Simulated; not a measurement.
# Lu2Br6, a composed functional: a self-consistent calculation at fixed positions

Program: an electronic-structure code (development build), plane waves with its own PAW datasets. The cell is a known structure type with other elements put in, then strained and with its atoms displaced. It was generated, and needn't be a real material.

## Input

Lengths are in Å, energies in eV and positions fractional. Keys for the starting density, mixing and convergence are left out.

```yaml
crystal:
  lattice:
    - [7.545369, 0.037936, -0.065512]
    - [-3.739831, 6.518638, 0.060563]
    - [-0.03762, 0.018438, 4.376593]
  atoms:
    - { symbol: Lu, position: [0.326949, 0.681784, 0.244395] }
    - { symbol: Lu, position: [0.656367, 0.330763, 0.758041] }
    - { symbol: Br, position: [0.39159, 0.295404, 0.265887] }
    - { symbol: Br, position: [0.097814, 0.388734, 0.759341] }
    - { symbol: Br, position: [0.713532, 0.072579, 0.247139] }
    - { symbol: Br, position: [0.620484, 0.713322, 0.713872] }
    - { symbol: Br, position: [0.927648, 0.639804, 0.255552] }
    - { symbol: Br, position: [0.267657, 0.922794, 0.752563] }
kpoints:
  mp_grid: { grid: [3, 3, 4], shift: [0.0, 0.0, 0.5] }
magnetization:
  spin_polarized: false
scf:
  occupations: { method: fermi_dirac, width: 0.0348 }
  lower_state_search: "off"
hamiltonian:
  pseudopotentials: { kind: paw }
  xc: { exchange: r2scan, correlation: pbesol }
basis:
  ecutwfc: 500
```

## Result

- Free energy: -46320.8341 eV per cell, -5790.1043 eV per atom (its zero depends on the PAW datasets)
- Energy extrapolated to zero smearing: -46320.8341 eV per cell
- Valence electrons: 92
- k-points at the start of the run: 18
- Spin: not polarised

Electrons near each atom are the smooth valence density's integral over a sphere (radii in Å: Lu 1.40, Br 1.40). The spheres may overlap, only waves up to 11 Å⁻¹ are summed, and the values aren't ionic charges.

| Atom | Electrons |
|---|---|
| Lu 1 | 22.58 |
| Lu 2 | 22.54 |
| Br 3 | 6.20 |
| Br 4 | 6.17 |
| Br 5 | 6.16 |
| Br 6 | 6.18 |
| Br 7 | 6.17 |
| Br 8 | 6.17 |

Long-wave Fourier components of the smooth valence density, as its integral over the cell times exp(-iG·r), in electrons:

| h k l | d, Å | Re | Im |
|---|---|---|---|
| 1 0 0 | 6.563 | -23.6 | -1.79 |
| 0 1 0 | 6.537 | -20.9 | 1.80 |
| 1 -1 0 | 6.506 | -24.1 | -2.63 |
| 0 0 1 | 4.376 | 0.50 | -0.12 |
| 1 1 0 | 3.790 | 29.2 | 2.25 |
| 2 -1 0 | 3.772 | 26.6 | 5.21 |
| 1 -2 0 | 3.757 | 29.0 | 4.40 |
| 1 -1 -1 | 3.664 | -28.0 | -3.38 |
| 1 0 -1 | 3.659 | 25.8 | 0.97 |
| 0 1 1 | 3.651 | 27.7 | -2.60 |
| 1 0 1 | 3.623 | -25.4 | -1.64 |
| 0 1 -1 | 3.622 | -28.3 | 0.67 |
| 1 -1 1 | 3.599 | 23.8 | 2.89 |
| 2 0 0 | 3.282 | -19.1 | -3.14 |

This state isn't known to be the ground state.
